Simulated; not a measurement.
# H2, PBE: a self-consistent calculation at fixed positions

Program: an electronic-structure code (development build), plane waves with its own PAW datasets. The cell is a known structure type with other elements put in, then strained and with its atoms displaced. It was generated, and needn't be a real material.

## Input

Lengths are in Å, energies in eV and positions fractional. Keys for the starting density, mixing and convergence are left out.

```yaml
crystal:
  lattice:
    - [0.0337, 1.763109, 1.847913]
    - [1.701827, 0.059353, 1.82226]
    - [1.757998, 1.793627, 0.003182]
  atoms:
    - { symbol: H, position: [0.000568, 0.013777, 0.999354] }
    - { symbol: H, position: [0.230771, 0.26406, 0.242466] }
kpoints:
  mp_grid: { grid: [9, 9, 8], shift: [0.5, 0.5, 0.0] }
magnetization:
  spin_polarized: false
scf:
  occupations: { method: fermi_dirac, width: 0.0286 }
  lower_state_search: "off"
hamiltonian:
  pseudopotentials: { kind: paw }
  xc: pbe
basis:
  ecutwfc: 420
```

## Result

- Free energy: -29.8243 eV per cell, -14.9121 eV per atom (its zero depends on the PAW datasets)
- Energy extrapolated to zero smearing: -29.8241 eV per cell
- Valence electrons: 2
- k-points at the start of the run: 325
- Spin: not polarised

Electrons near each atom are the smooth valence density's integral over a sphere (radii in Å: H 0.66). The spheres may overlap, only waves up to 11 Å⁻¹ are summed, and the values aren't ionic charges.

| Atom | Electrons |
|---|---|
| H 1 | 0.50 |
| H 2 | 0.50 |

Long-wave Fourier components of the smooth valence density, as its integral over the cell times exp(-iG·r), in electrons:

| h k l | d, Å | Re | Im |
|---|---|---|---|
| 1 1 1 | 2.074 | 0.34 | 0.34 |
| 0 0 1 | 2.070 | 0.39 | -0.37 |
| 1 0 0 | 2.018 | 0.40 | -0.36 |
| 0 1 0 | 1.980 | 0.30 | -0.36 |
| 1 1 0 | 1.833 | 0.00 | -0.03 |
| 1 0 1 | 1.747 | 0.00 | -0.06 |
| 2 1 1 | 1.275 | 0.24 | 0.01 |
| 1 0 -1 | 1.259 | 0.24 | 0.01 |
| 1 1 2 | 1.256 | 0.23 | 0.01 |
| 0 1 -1 | 1.254 | 0.23 | -0.03 |
| 1 2 1 | 1.243 | 0.22 | -0.02 |
| 1 -1 0 | 1.192 | 0.20 | 0.03 |
| 2 2 1 | 1.100 | 0.08 | -0.09 |
| 1 1 -1 | 1.098 | 0.08 | -0.08 |

This state isn't known to be the ground state.
